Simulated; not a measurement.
# RbO3Cl, PBE: a self-consistent calculation at fixed positions

Program: an electronic-structure code (development build), plane waves with its own PAW datasets. The cell matches entry 1524107 of the Crystallography Open Database, at 1.037 times its volume per atom.

## Input

Lengths are in Å, energies in eV and positions fractional. Keys for the starting density, mixing and convergence are left out.

```yaml
crystal:
  lattice:
    - [3.083116, 1.780039, 2.757527]
    - [-3.083116, 1.780039, 2.757527]
    - [0.0, -3.560078, 2.757527]
  atoms:
    - { symbol: Rb, position: [0.0, 0.0, 0.0] }
    - { symbol: O, position: [0.5277, 0.1389, 0.5277] }
    - { symbol: O, position: [0.5277, 0.5277, 0.1389] }
    - { symbol: O, position: [0.1389, 0.5277, 0.5277] }
    - { symbol: Cl, position: [0.4668, 0.4668, 0.4668] }
kpoints:
  mp_grid: { grid: [4, 4, 4], shift: [0.5, 0.5, 0.5] }
magnetization:
  spin_polarized: false
scf:
  occupations: { method: fermi_dirac }
  lower_state_search: "off"
hamiltonian:
  pseudopotentials: { kind: paw }
  xc: pbe
basis:
  ecutwfc: 420
```

## Result

- Free energy: -6045.2851 eV per cell, -1209.0570 eV per atom (its zero depends on the PAW datasets)
- Energy extrapolated to zero smearing: -6045.2851 eV per cell
- Valence electrons: 34
- k-points at the start of the run: 10
- Spin: not polarised

Electrons near each atom are the smooth valence density's integral over a sphere (radii in Å: Rb 1.40, O 0.95, Cl 1.28). The spheres may overlap, only waves up to 11 Å⁻¹ are summed, and the values aren't ionic charges.

| Atom | Electrons |
|---|---|
| Rb 1 | 7.44 |
| O 2 | 5.87 |
| O 3 | 5.87 |
| O 4 | 5.87 |
| Cl 5 | 8.95 |

Long-wave Fourier components of the smooth valence density, as its integral over the cell times exp(-iG·r), in electrons:

| h k l | d, Å | Re | Im |
|---|---|---|---|
| 0 1 0 | 4.487 | -5.60 | -3.16 |
| 0 0 1 | 4.487 | -5.60 | -3.16 |
| 1 0 0 | 4.487 | -5.60 | -3.16 |
| 0 1 1 | 3.270 | 7.57 | 7.83 |
| 1 0 1 | 3.270 | 7.57 | 7.83 |
| 1 1 0 | 3.270 | 7.57 | 7.83 |
| 1 -1 0 | 3.083 | 5.12 | 0.00 |
| 0 1 -1 | 3.083 | 5.12 | 0.00 |
| 1 0 -1 | 3.083 | 5.12 | 0.00 |
| 1 1 1 | 2.757 | 5.74 | -13.2 |
| 1 -1 1 | 2.541 | 9.32 | -4.48 |
| 1 -1 -1 | 2.541 | 9.32 | 4.48 |
| 1 1 -1 | 2.541 | 9.32 | -4.48 |
| 0 2 0 | 2.243 | 10.1 | -5.22 |

This state isn't known to be the ground state.
